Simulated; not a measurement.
# Co2Cl4, PBE: a self-consistent calculation at fixed positions

Program: an electronic-structure code (development build), plane waves with its own PAW datasets. The cell is a known structure type with other elements put in, at an estimated volume. It was generated, and needn't be a real material.

## Input

Lengths are in Å, energies in eV and positions fractional. Keys for the starting density, mixing and convergence are left out.

```yaml
crystal:
  lattice:
    - [5.75412325, 0.0, 0.0]
    - [0.0, 5.75412325, 0.0]
    - [0.0, 0.0, 3.78248257]
  atoms:
    - { symbol: Co, position: [0.0, 0.0, 0.0], spin: 3.0 }
    - { symbol: Co, position: [0.5, 0.5, 0.5], spin: -3.0 }
    - { symbol: Cl, position: [0.304, 0.304, 0.0] }
    - { symbol: Cl, position: [0.696, 0.696, 0.0] }
    - { symbol: Cl, position: [0.804, 0.196, 0.5] }
    - { symbol: Cl, position: [0.196, 0.804, 0.5] }
kpoints:
  mp_grid: { grid: [3, 3, 5], shift: [0.0, 0.0, 0.0] }
magnetization:
  spin_polarized: true
scf:
  occupations: { method: fermi_dirac, width: 0.05 }
hamiltonian:
  pseudopotentials: { kind: paw }
  xc: pbe
basis:
  ecutwfc: 420
```

## Result

- Free energy: -14573.4098 eV per cell, -2428.9016 eV per atom (its zero depends on the PAW datasets)
- Energy extrapolated to zero smearing: -14573.4076 eV per cell
- Valence electrons: 62
- k-points at the start of the run: 12
- Spin: collinear
- Total spin moment of the cell: about 0.0 μB

Electrons near each atom are the smooth valence density's integral over a sphere (radii in Å: Co 1.39, Cl 1.28). The spheres may overlap, only waves up to 11 Å⁻¹ are summed, and the values aren't ionic charges. The spin moments are the program's own, from other spheres that don't overlap.

| Atom | Electrons | Spin moment, μB |
|---|---|---|
| Co 1 | 16.05 | 2.44 |
| Co 2 | 16.05 | -2.44 |
| Cl 3 | 6.23 | -0.04 |
| Cl 4 | 6.23 | -0.04 |
| Cl 5 | 6.23 | 0.04 |
| Cl 6 | 6.23 | 0.04 |

Long-wave Fourier components of the smooth valence density, as its integral over the cell times exp(-iG·r), in electrons:

| h k l | d, Å | Re | Im |
|---|---|---|---|
| 1 1 0 | 4.069 | 30.1 | 0.00 |
| 1 -1 0 | 4.069 | 30.1 | 0.00 |
| 0 1 1 | 3.161 | 20.4 | 0.00 |
| 0 1 -1 | 3.161 | 20.4 | 0.00 |
| 1 0 1 | 3.161 | 20.4 | 0.00 |
| 1 0 -1 | 3.161 | 20.4 | 0.00 |
| 0 2 0 | 2.877 | 14.3 | 0.00 |
| 2 0 0 | 2.877 | 14.3 | 0.00 |
| 1 1 1 | 2.770 | -11.0 | 0.00 |
| 1 1 -1 | 2.770 | -11.0 | 0.00 |
| 1 -1 1 | 2.770 | 11.0 | 0.00 |
| 1 -1 -1 | 2.770 | 11.0 | 0.00 |
| 1 2 0 | 2.573 | 6.44 | 0.00 |
| 1 -2 0 | 2.573 | -6.44 | 0.00 |

This state isn't known to be the ground state.
